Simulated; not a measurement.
# O4In2Ag2, r2SCAN: a self-consistent calculation at fixed positions

Program: an electronic-structure code (development build), plane waves with its own PAW datasets. The cell is a slab in vacuum. It was generated, and needn't be a real material.

## Input

Lengths are in Å, energies in eV and positions fractional. Keys for the starting density, mixing and convergence are left out.

```yaml
crystal:
  lattice:
    - [3.426118, 0.0, 0.0]
    - [1.661344, 2.933731, 0.0]
    - [0.0, 0.0, 27.55480754]
  atoms:
    - { symbol: O, position: [0.275087, 0.325645, 0.61024436] }
    - { symbol: O, position: [0.673471, 0.669844, 0.37556402] }
    - { symbol: O, position: [0.320175, 0.277575, 0.30847612] }
    - { symbol: O, position: [0.701557, 0.628403, 0.532405] }
    - { symbol: In, position: [0.011562, 0.975737, 0.57189416] }
    - { symbol: In, position: [0.020387, 0.00796, 0.33676234] }
    - { symbol: Ag, position: [0.283021, 0.339075, 0.69152389] }
    - { symbol: Ag, position: [0.69724, 0.652515, 0.45799928] }
kpoints:
  mp_grid: { grid: [6, 6, 1], shift: [0.5, 0.0, 0.0] }
magnetization:
  spin_polarized: false
scf:
  occupations: { method: fermi_dirac }
  lower_state_search: "off"
hamiltonian:
  pseudopotentials: { kind: paw }
  xc: r2scan
efield:
  axis: 3
  dipole_correction: true
  amplitude: -0.178
basis:
  ecutwfc: 500
```

## Result

- Free energy: -28701.9170 eV per cell, -3587.7396 eV per atom (its zero depends on the PAW datasets)
- Energy extrapolated to zero smearing: -28701.8476 eV per cell
- Valence electrons: 88
- k-points at the start of the run: 18
- Spin: not polarised

Electrons near each atom are the smooth valence density's integral over a sphere (radii in Å: O 0.95, In 1.40, Ag 1.40). The spheres may overlap, only waves up to 11 Å⁻¹ are summed, and the values aren't ionic charges.

| Atom | Electrons |
|---|---|
| O 1 | 5.65 |
| O 2 | 5.60 |
| O 3 | 5.71 |
| O 4 | 5.67 |
| In 5 | 11.47 |
| In 6 | 11.80 |
| Ag 7 | 17.83 |
| Ag 8 | 17.97 |

Long-wave Fourier components of the smooth valence density, as its integral over the cell times exp(-iG·r), in electrons:

| h k l | d, Å | Re | Im |
|---|---|---|---|
| 0 0 1 | 27.555 | -60.2 | 2.54 |
| 0 0 2 | 13.777 | 6.40 | -0.12 |
| 0 0 3 | 9.185 | 20.2 | -3.06 |
| 0 0 4 | 6.889 | -5.44 | 0.18 |
| 0 0 5 | 5.511 | -16.6 | 5.81 |
| 0 0 6 | 4.593 | 12.0 | -3.92 |
| 0 0 7 | 3.936 | 13.2 | -9.62 |
| 0 0 8 | 3.444 | -27.5 | 23.6 |
| 0 0 9 | 3.062 | 17.5 | -23.7 |
| 1 0 0 | 2.981 | 2.09 | -2.23 |
| 1 0 1 | 2.964 | 13.3 | -10.0 |
| 1 0 -1 | 2.964 | -16.5 | -6.27 |
| 1 1 0 | 2.936 | -13.5 | -4.47 |
| 0 1 0 | 2.934 | -7.16 | -0.93 |

This state isn't known to be the ground state.
